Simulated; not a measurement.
# Se2CrAg, BLYP with spin-orbit coupling: a self-consistent calculation at fixed positions

Program: an electronic-structure code (development build), plane waves with its own PAW datasets. The cell is a known structure type with other elements put in, at an estimated volume. It was generated, and needn't be a real material.

## Input

Lengths are in Å, energies in eV and positions fractional. Keys for the starting density, mixing and convergence are left out.

```yaml
crystal:
  lattice:
    - [3.787651, 0.0, 0.0]
    - [-1.893825, 3.280205, 0.0]
    - [-1.893825, 1.093402, 6.675794]
  atoms:
    - { symbol: Se, position: [0.0, 0.0, 0.0] }
    - { symbol: Se, position: [0.13, 0.87, 0.39] }
    - { symbol: Cr, position: [0.74, 0.26, 0.22] }
    - { symbol: Ag, position: [0.26, 0.74, 0.78] }
kpoints:
  mp_grid: { grid: [6, 6, 3], shift: [0.5, 0.5, 0.0] }
magnetization:
  noncollinear: true
  spin_orbit: true
scf:
  occupations: { method: fermi_dirac }
hamiltonian:
  pseudopotentials: { kind: paw_fr }
  xc: blyp
basis:
  ecutwfc: 420
```

## Result

- Free energy: -21952.8526 eV per cell, -5488.2132 eV per atom (its zero depends on the PAW datasets)
- Energy extrapolated to zero smearing: -21952.7815 eV per cell
- Valence electrons: 65
- k-points at the start of the run: 33
- Spin: spinor wavefunctions, with every site's spin moment under 0.01 μB

Electrons near each atom are the smooth valence density's integral over a sphere (radii in Å: Se 1.40, Cr 1.40, Ag 1.40). The spheres may overlap, only waves up to 11 Å⁻¹ are summed, and the values aren't ionic charges.

| Atom | Electrons |
|---|---|
| Se 1 | 15.24 |
| Se 2 | 15.25 |
| Cr 3 | 13.37 |
| Ag 4 | 18.08 |

Long-wave Fourier components of the smooth valence density, as its integral over the cell times exp(-iG·r), in electrons:

| h k l | d, Å | Re | Im |
|---|---|---|---|
| 0 0 1 | 6.676 | 8.93 | -4.78 |
| 0 0 2 | 3.338 | -8.13 | 12.7 |
| 0 1 0 | 3.237 | 17.8 | 11.7 |
| 1 0 0 | 3.237 | 17.8 | -11.7 |
| 1 -1 -1 | 3.237 | 17.8 | 11.7 |
| 0 1 1 | 3.117 | -12.0 | -10.7 |
| 1 0 -1 | 3.117 | -12.0 | 10.7 |
| 1 -1 0 | 3.117 | -12.0 | -10.7 |
| 0 1 -1 | 2.744 | 20.1 | -0.53 |
| 1 0 1 | 2.744 | 20.1 | 0.53 |
| 1 -1 -2 | 2.744 | 20.1 | -0.53 |
| 0 1 2 | 2.538 | -1.98 | 5.21 |
| 1 0 -2 | 2.538 | -1.98 | -5.21 |
| 1 -1 1 | 2.538 | -1.98 | 5.21 |

A later search on this cell and these settings reached a lower state, so the state above isn't the ground state.
